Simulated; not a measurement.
# Hg3Sr3O6, PBE: a self-consistent calculation at fixed positions

Program: an electronic-structure code (development build), plane waves with its own PAW datasets. The cell is strained, with displaced atoms. It was generated, and needn't be a real material.

## Input

Lengths are in Å, energies in eV and positions fractional. Keys for the starting density, mixing and convergence are left out.

```yaml
crystal:
  lattice:
    - [3.889408, 0.024497, 0.005741]
    - [-1.923489, 3.336738, -0.01861]
    - [0.028441, -0.090043, 19.294874]
  atoms:
    - { symbol: Hg, position: [0.330699, 0.02495, 0.660674] }
    - { symbol: Hg, position: [0.037627, 0.388779, 0.315081] }
    - { symbol: Hg, position: [0.584729, 0.619873, 0.007763] }
    - { symbol: Sr, position: [0.335956, 0.046687, 0.159576] }
    - { symbol: Sr, position: [0.003012, 0.400626, 0.831665] }
    - { symbol: Sr, position: [0.570703, 0.661727, 0.49691] }
    - { symbol: O, position: [0.657266, 0.641818, 0.107586] }
    - { symbol: O, position: [0.380917, 0.98079, 0.770089] }
    - { symbol: O, position: [0.01547, 0.400202, 0.445403] }
    - { symbol: O, position: [0.616313, 0.591868, 0.895034] }
    - { symbol: O, position: [0.090488, 0.407319, 0.234459] }
    - { symbol: O, position: [0.303088, 0.940975, 0.566467] }
kpoints:
  mp_grid: { grid: [5, 5, 1], shift: [0.0, 0.0, 0.5] }
magnetization:
  spin_polarized: false
scf:
  occupations: { method: fermi_dirac }
  lower_state_search: "off"
hamiltonian:
  pseudopotentials: { kind: paw }
  xc: pbe
basis:
  ecutwfc: 420
```

## Result

- Free energy: -55476.4468 eV per cell, -4623.0372 eV per atom (its zero depends on the PAW datasets)
- Energy extrapolated to zero smearing: -55476.4340 eV per cell
- Valence electrons: 126
- k-points at the start of the run: 13
- Spin: not polarised

Electrons near each atom are the smooth valence density's integral over a sphere (radii in Å: Hg 1.40, Sr 1.40, O 0.95). The spheres may overlap, only waves up to 11 Å⁻¹ are summed, and the values aren't ionic charges.

| Atom | Electrons |
|---|---|
| Hg 1 | 18.89 |
| Hg 2 | 19.68 |
| Hg 3 | 18.70 |
| Sr 4 | 8.15 |
| Sr 5 | 8.18 |
| Sr 6 | 8.27 |
| O 7 | 5.70 |
| O 8 | 5.58 |
| O 9 | 5.54 |
| O 10 | 5.53 |
| O 11 | 6.18 |
| O 12 | 5.72 |

Long-wave Fourier components of the smooth valence density, as the integral over the cell of the density times exp(-iG·r), in electrons:

| h k l | d, Å | Re | Im |
|---|---|---|---|
| 0 0 1 | 19.294 | 1.20 | -1.87 |
| 0 0 2 | 9.647 | -1.92 | -5.44 |
| 0 0 3 | 6.431 | 14.1 | 4.27 |
| 0 0 4 | 4.824 | 4.57 | -7.18 |
| 0 0 5 | 3.859 | -5.88 | -11.1 |
| 1 0 0 | 3.382 | -9.87 | -14.2 |
| 0 1 0 | 3.349 | -14.6 | 1.58 |
| 1 -1 0 | 3.345 | -3.57 | 1.93 |
| 1 0 -1 | 3.332 | -22.2 | 39.5 |
| 1 0 1 | 3.330 | -8.82 | -1.17 |
| 0 1 -1 | 3.305 | -6.85 | -11.8 |
| 1 -1 1 | 3.300 | 48.0 | -1.13 |
| 0 1 1 | 3.294 | -23.3 | 37.2 |
| 1 -1 -1 | 3.292 | 0.94 | 2.81 |

This state isn't known to be the ground state.
